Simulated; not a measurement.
# MgSb, a composed functional: a self-consistent calculation at fixed positions

Program: an electronic-structure code (development build), plane waves with its own PAW datasets. The cell is a known structure type with other elements put in, at an estimated volume. It was generated, and needn't be a real material.

## Input

Lengths are in Å, energies in eV and positions fractional. Keys for the starting density, mixing and convergence are left out.

```yaml
crystal:
  lattice:
    - [0.0, 2.856543, 2.856543]
    - [2.856543, 0.0, 2.856543]
    - [2.856543, 2.856543, 0.0]
  atoms:
    - { symbol: Mg, position: [0.5, 0.5, 0.5] }
    - { symbol: Sb, position: [0.0, 0.0, 0.0] }
kpoints:
  mp_grid: { grid: [6, 6, 6], shift: [0.0, 0.0, 0.0] }
magnetization:
  spin_polarized: false
scf:
  occupations: { method: fermi_dirac, width: 0.1351 }
  lower_state_search: "off"
hamiltonian:
  pseudopotentials: { kind: paw }
  xc: { exchange: { pbe: 0.2, b88: 0.8 }, correlation: pbesol }
basis:
  ecutwfc: 420
```

## Result

- Free energy: -8438.4963 eV per cell, -4219.2482 eV per atom (its zero depends on the PAW datasets)
- Energy extrapolated to zero smearing: -8438.4634 eV per cell
- Valence electrons: 25
- k-points at the start of the run: 16
- Spin: not polarised

Electrons near each atom are the smooth valence density's integral over a sphere (radii in Å: Mg 1.40, Sb 1.40). The spheres may overlap, only waves up to 11 Å⁻¹ are summed, and the values aren't ionic charges.

| Atom | Electrons |
|---|---|
| Mg 1 | 9.01 |
| Sb 2 | 13.23 |

Long-wave Fourier components of the smooth valence density, as its integral over the cell times exp(-iG·r), in electrons:

| h k l | d, Å | Re | Im |
|---|---|---|---|
| 0 0 1 | 3.299 | 2.25 | 0.00 |
| 0 1 0 | 3.299 | 2.25 | 0.00 |
| 1 0 0 | 3.299 | 2.25 | 0.00 |
| 1 1 1 | 3.299 | 2.25 | 0.00 |
| 0 1 1 | 2.857 | 15.4 | 0.00 |
| 1 0 1 | 2.857 | 15.4 | 0.00 |
| 1 1 0 | 2.857 | 15.4 | 0.00 |
| 0 1 -1 | 2.020 | 11.7 | 0.00 |
| 1 0 -1 | 2.020 | 11.7 | 0.00 |
| 1 1 2 | 2.020 | 11.7 | 0.00 |
| 1 2 1 | 2.020 | 11.7 | 0.00 |
| 1 -1 0 | 2.020 | 11.7 | 0.00 |
| 2 1 1 | 2.020 | 11.7 | 0.00 |
| 0 1 2 | 1.723 | -0.41 | 0.00 |

This state isn't known to be the ground state.
